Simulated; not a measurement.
# B3LiCa4N6, r2SCAN: a self-consistent calculation at fixed positions

Program: an electronic-structure code (development build), plane waves with its own PAW datasets. The cell matches entry 8103446 of the Crystallography Open Database, at 1.015 times its volume per atom.

## Input

Lengths are in Å, energies in eV and positions fractional. Keys for the starting density, mixing and convergence are left out.

```yaml
crystal:
  lattice:
    - [-3.575245, 3.575245, 3.575245]
    - [3.575245, -3.575245, 3.575245]
    - [3.575245, 3.575245, -3.575245]
  atoms:
    - { symbol: B, position: [0.0, 0.5, 0.5] }
    - { symbol: B, position: [0.5, 0.0, 0.5] }
    - { symbol: B, position: [0.5, 0.5, 0.0] }
    - { symbol: Li, position: [0.0, 0.0, 0.0] }
    - { symbol: Ca, position: [0.5, 0.5, 0.5] }
    - { symbol: Ca, position: [0.5, 0.0, 0.0] }
    - { symbol: Ca, position: [0.0, 0.0, 0.5] }
    - { symbol: Ca, position: [0.0, 0.5, 0.0] }
    - { symbol: "N", position: [0.0, 0.313, 0.313] }
    - { symbol: "N", position: [0.313, 0.0, 0.313] }
    - { symbol: "N", position: [0.0, 0.687, 0.687] }
    - { symbol: "N", position: [0.687, 0.0, 0.687] }
    - { symbol: "N", position: [0.313, 0.313, 0.0] }
    - { symbol: "N", position: [0.687, 0.687, 0.0] }
kpoints:
  mp_grid: { grid: [4, 4, 4], shift: [0.0, 0.0, 0.0] }
magnetization:
  spin_polarized: false
scf:
  occupations: { method: tetrahedron }
  lower_state_search: "off"
hamiltonian:
  pseudopotentials: { kind: paw }
  xc: r2scan
basis:
  ecutwfc: 500
```

## Result

- Free energy: -10289.1439 eV per cell, -734.9388 eV per atom (its zero depends on the PAW datasets)
- Valence electrons: 82
- k-points at the start of the run: 8
- Spin: not polarised

Electrons near each atom are the smooth valence density's integral over a sphere (radii in Å: B 1.15, Li 1.40, Ca 1.40, N 1.02). The spheres may overlap, only waves up to 11 Å⁻¹ are summed, and the values aren't ionic charges.

| Atom | Electrons |
|---|---|
| B 1 | 4.48 |
| B 2 | 4.48 |
| B 3 | 4.48 |
| Li 4 | 3.08 |
| Ca 5 | 8.47 |
| Ca 6 | 8.47 |
| Ca 7 | 8.47 |
| Ca 8 | 8.47 |
| N 9 | 5.13 |
| N 10 | 5.13 |
| N 11 | 5.13 |
| N 12 | 5.13 |
| N 13 | 5.13 |
| N 14 | 5.13 |

Long-wave Fourier components of the smooth valence density, as its integral over the cell times exp(-iG·r), in electrons:

| h k l | d, Å | Re | Im |
|---|---|---|---|
| 0 0 1 | 5.056 | 2.43 | 0.00 |
| 0 1 0 | 5.056 | 2.43 | 0.00 |
| 0 1 -1 | 5.056 | 2.43 | 0.00 |
| 1 0 0 | 5.056 | 2.43 | 0.00 |
| 1 0 -1 | 5.056 | 2.43 | 0.00 |
| 1 -1 0 | 5.056 | 2.43 | 0.00 |
| 1 1 -1 | 3.575 | -8.38 | 0.00 |
| 1 -1 1 | 3.575 | -8.38 | 0.00 |
| 1 -1 -1 | 3.575 | -8.38 | 0.00 |
| 0 1 1 | 2.919 | -9.71 | 0.00 |
| 0 1 -2 | 2.919 | -9.71 | 0.00 |
| 0 2 -1 | 2.919 | -9.71 | 0.00 |
| 1 0 1 | 2.919 | -9.71 | 0.00 |
| 1 0 -2 | 2.919 | -9.71 | 0.00 |

This state isn't known to be the ground state.
